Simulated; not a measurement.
# Au4Y8, r2SCAN with spin-orbit coupling: a self-consistent calculation at fixed positions

Program: an electronic-structure code (development build), plane waves with its own PAW datasets. The cell is strained, with displaced atoms. It was generated, and needn't be a real material.

## Input

Lengths are in Å, energies in eV and positions fractional. Keys for the starting density, mixing and convergence are left out.

```yaml
crystal:
  lattice:
    - [6.970333, 0.00056, -0.002105]
    - [0.000388, 4.8261, -0.001601]
    - [-0.002636, -0.002891, 8.706978]
  atoms:
    - { symbol: Au, position: [0.242227, 0.260012, 0.398542] }
    - { symbol: Au, position: [0.260676, 0.766892, 0.899427] }
    - { symbol: Au, position: [0.747414, 0.256017, 0.093059] }
    - { symbol: Au, position: [0.759814, 0.752353, 0.6092] }
    - { symbol: "Y", position: [0.144583, 0.235668, 0.083013] }
    - { symbol: "Y", position: [0.339233, 0.765817, 0.576865] }
    - { symbol: "Y", position: [0.643725, 0.275374, 0.408383] }
    - { symbol: "Y", position: [0.85043, 0.764763, 0.920459] }
    - { symbol: "Y", position: [0.018998, 0.238252, 0.676076] }
    - { symbol: "Y", position: [0.47968, 0.751951, 0.176282] }
    - { symbol: "Y", position: [0.517094, 0.25466, 0.817617] }
    - { symbol: "Y", position: [0.985431, 0.751898, 0.3307] }
kpoints:
  mp_grid: { grid: [3, 4, 2], shift: [0.5, 0.0, 0.0] }
magnetization:
  noncollinear: true
  spin_orbit: true
scf:
  occupations: { method: fermi_dirac }
hamiltonian:
  pseudopotentials: { kind: paw_fr }
  xc: r2scan
basis:
  ecutwfc: 500
```

## Result

- Free energy: -83403.1177 eV per cell, -6950.2598 eV per atom (its zero depends on the PAW datasets)
- Energy extrapolated to zero smearing: -83402.9679 eV per cell
- Valence electrons: 164
- k-points at the start of the run: 14
- Spin: spinor wavefunctions, with every site's spin moment under 0.01 μB

Electrons near each atom are the smooth valence density's integral over a sphere (radii in Å: Au 1.40, Y 1.40). The spheres may overlap, only waves up to 11 Å⁻¹ are summed, and the values aren't ionic charges.

| Atom | Electrons |
|---|---|
| Au 1 | 18.09 |
| Au 2 | 18.05 |
| Au 3 | 18.08 |
| Au 4 | 18.03 |
| Y 5 | 8.98 |
| Y 6 | 8.97 |
| Y 7 | 8.96 |
| Y 8 | 8.99 |
| Y 9 | 8.86 |
| Y 10 | 8.86 |
| Y 11 | 8.83 |
| Y 12 | 8.86 |

Long-wave Fourier components of the smooth valence density, as its integral over the cell times exp(-iG·r), in electrons:

| h k l | d, Å | Re | Im |
|---|---|---|---|
| 0 0 1 | 8.707 | 0.60 | 0.76 |
| 1 0 0 | 6.970 | 1.01 | -0.82 |
| 1 0 -1 | 5.443 | 0.98 | 1.70 |
| 1 0 1 | 5.440 | -1.56 | 2.13 |
| 0 1 0 | 4.826 | 1.83 | 0.04 |
| 0 0 2 | 4.354 | 15.1 | 0.62 |
| 0 1 -1 | 4.222 | 26.1 | -3.39 |
| 0 1 1 | 4.220 | -21.0 | 2.63 |
| 1 1 0 | 3.968 | 1.96 | -2.54 |
| 1 -1 0 | 3.968 | 1.34 | -2.34 |
| 1 0 -2 | 3.693 | -30.8 | 0.62 |
| 1 0 2 | 3.692 | 33.4 | -2.00 |
| 1 1 -1 | 3.612 | 27.4 | -2.31 |
| 1 -1 1 | 3.611 | -26.0 | 0.77 |

This state isn't known to be the ground state.
